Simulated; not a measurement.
# B2Rh, r2SCAN: a self-consistent calculation at fixed positions

Program: an electronic-structure code (development build), plane waves with its own PAW datasets. The cell is a known structure type with other elements put in, at an estimated volume. It was generated, and needn't be a real material.

## Input

Lengths are in Å, energies in eV and positions fractional. Keys for the starting density, mixing and convergence are left out.

```yaml
crystal:
  lattice:
    - [2.934774, 0.0, 0.0]
    - [-1.467387, 2.541589, 0.0]
    - [0.0, 0.0, 3.289938]
  atoms:
    - { symbol: B, position: [0.3333, 0.6667, 0.5] }
    - { symbol: B, position: [0.6666, 0.3333, 0.5] }
    - { symbol: Rh, position: [0.0, 0.0, 0.0] }
kpoints:
  mp_grid: { grid: [7, 7, 6], shift: [0.0, 0.0, 0.0] }
magnetization:
  spin_polarized: false
scf:
  occupations: { method: fermi_dirac, width: 0.0323 }
  lower_state_search: "off"
hamiltonian:
  pseudopotentials: { kind: paw }
  xc: r2scan
basis:
  ecutwfc: 500
```

## Result

- Free energy: -6727.8002 eV per cell, -2242.6001 eV per atom (its zero depends on the PAW datasets)
- Energy extrapolated to zero smearing: -6727.7981 eV per cell
- Valence electrons: 23
- k-points at the start of the run: 64
- Spin: not polarised

Electrons near each atom are the smooth valence density's integral over a sphere (radii in Å: B 1.15, Rh 1.40). The spheres may overlap, only waves up to 11 Å⁻¹ are summed, and the values aren't ionic charges.

| Atom | Electrons |
|---|---|
| B 1 | 3.55 |
| B 2 | 3.55 |
| Rh 3 | 16.69 |

Long-wave Fourier components of the smooth valence density, as its integral over the cell times exp(-iG·r), in electrons:

| h k l | d, Å | Re | Im |
|---|---|---|---|
| 0 0 1 | 3.290 | 8.31 | 0.00 |
| 0 1 0 | 2.542 | 8.11 | 0.00 |
| 1 0 0 | 2.542 | 8.10 | 0.00 |
| 1 -1 0 | 2.542 | 8.10 | 0.00 |
| 0 1 1 | 2.011 | 7.29 | 0.00 |
| 0 1 -1 | 2.011 | 7.29 | 0.00 |
| 1 0 1 | 2.011 | 7.29 | 0.00 |
| 1 0 -1 | 2.011 | 7.29 | 0.00 |
| 1 -1 1 | 2.011 | 7.29 | 0.00 |
| 1 -1 -1 | 2.011 | 7.29 | 0.00 |
| 0 0 2 | 1.645 | 5.28 | 0.00 |
| 1 1 0 | 1.467 | 3.54 | 0.00 |
| 1 -2 0 | 1.467 | 3.54 | 0.00 |
| 2 -1 0 | 1.467 | 3.54 | 0.00 |

This state isn't known to be the ground state.
